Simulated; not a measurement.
# Cr6Ir2, r2SCAN: a self-consistent calculation at fixed positions

Program: an electronic-structure code (development build), plane waves with its own PAW datasets. The cell is strained, with displaced atoms. It was generated, and needn't be a real material.

## Input

Lengths are in Å, energies in eV and positions fractional. Keys for the starting density, mixing and convergence are left out.

```yaml
crystal:
  lattice:
    - [4.900204, 0.234577, 0.179371]
    - [0.234577, 4.709204, -0.275774]
    - [0.179371, -0.275774, 4.760942]
  atoms:
    - { symbol: Cr, position: [0.251299, 0.036908, 0.433562] }
    - { symbol: Cr, position: [0.494932, 0.7194, 0.015803] }
    - { symbol: Cr, position: [0.778535, 0.008997, 0.525277] }
    - { symbol: Cr, position: [0.529803, 0.26867, 0.998208] }
    - { symbol: Cr, position: [0.02411, 0.49697, 0.744762] }
    - { symbol: Cr, position: [0.020379, 0.478557, 0.228968] }
    - { symbol: Ir, position: [0.998528, 0.015692, 0.025016] }
    - { symbol: Ir, position: [0.50366, 0.450739, 0.506529] }
kpoints:
  mp_grid: { grid: [4, 4, 4], shift: [0.0, 0.5, 0.0] }
magnetization:
  spin_polarized: false
scf:
  occupations: { method: methfessel_paxton, width: 0.0697 }
  lower_state_search: "off"
hamiltonian:
  pseudopotentials: { kind: paw }
  xc: r2scan
basis:
  ecutwfc: 500
```

## Result

- Free energy: -44189.6372 eV per cell, -5523.7046 eV per atom (its zero depends on the PAW datasets)
- Energy extrapolated to zero smearing: -44189.6371 eV per cell
- Valence electrons: 118
- k-points at the start of the run: 32
- Spin: not polarised

Electrons near each atom are the smooth valence density's integral over a sphere (radii in Å: Cr 1.40, Ir 1.40). The spheres may overlap, only waves up to 11 Å⁻¹ are summed, and the values aren't ionic charges.

| Atom | Electrons |
|---|---|
| Cr 1 | 13.87 |
| Cr 2 | 13.72 |
| Cr 3 | 13.69 |
| Cr 4 | 13.97 |
| Cr 5 | 13.65 |
| Cr 6 | 13.85 |
| Ir 7 | 16.30 |
| Ir 8 | 16.28 |

Long-wave Fourier components of the smooth valence density, as its integral over the cell times exp(-iG·r), in electrons:

| h k l | d, Å | Re | Im |
|---|---|---|---|
| 1 0 0 | 4.870 | 2.01 | -1.23 |
| 0 0 1 | 4.725 | 2.10 | -5.41 |
| 0 1 0 | 4.667 | -3.27 | -10.7 |
| 1 1 0 | 3.560 | 7.25 | 3.33 |
| 0 1 -1 | 3.543 | -0.56 | 9.53 |
| 1 0 1 | 3.541 | -4.12 | -0.25 |
| 1 0 -1 | 3.259 | 6.42 | 1.61 |
| 1 -1 0 | 3.207 | 5.71 | 1.98 |
| 0 1 1 | 3.135 | -2.92 | 0.10 |
| 1 1 -1 | 2.888 | 11.5 | -4.39 |
| 1 -1 1 | 2.842 | -5.54 | 1.24 |
| 1 1 1 | 2.800 | -3.44 | -4.32 |
| 1 -1 -1 | 2.498 | 0.26 | 4.79 |
| 2 0 0 | 2.435 | 30.9 | -4.15 |

This state isn't known to be the ground state.
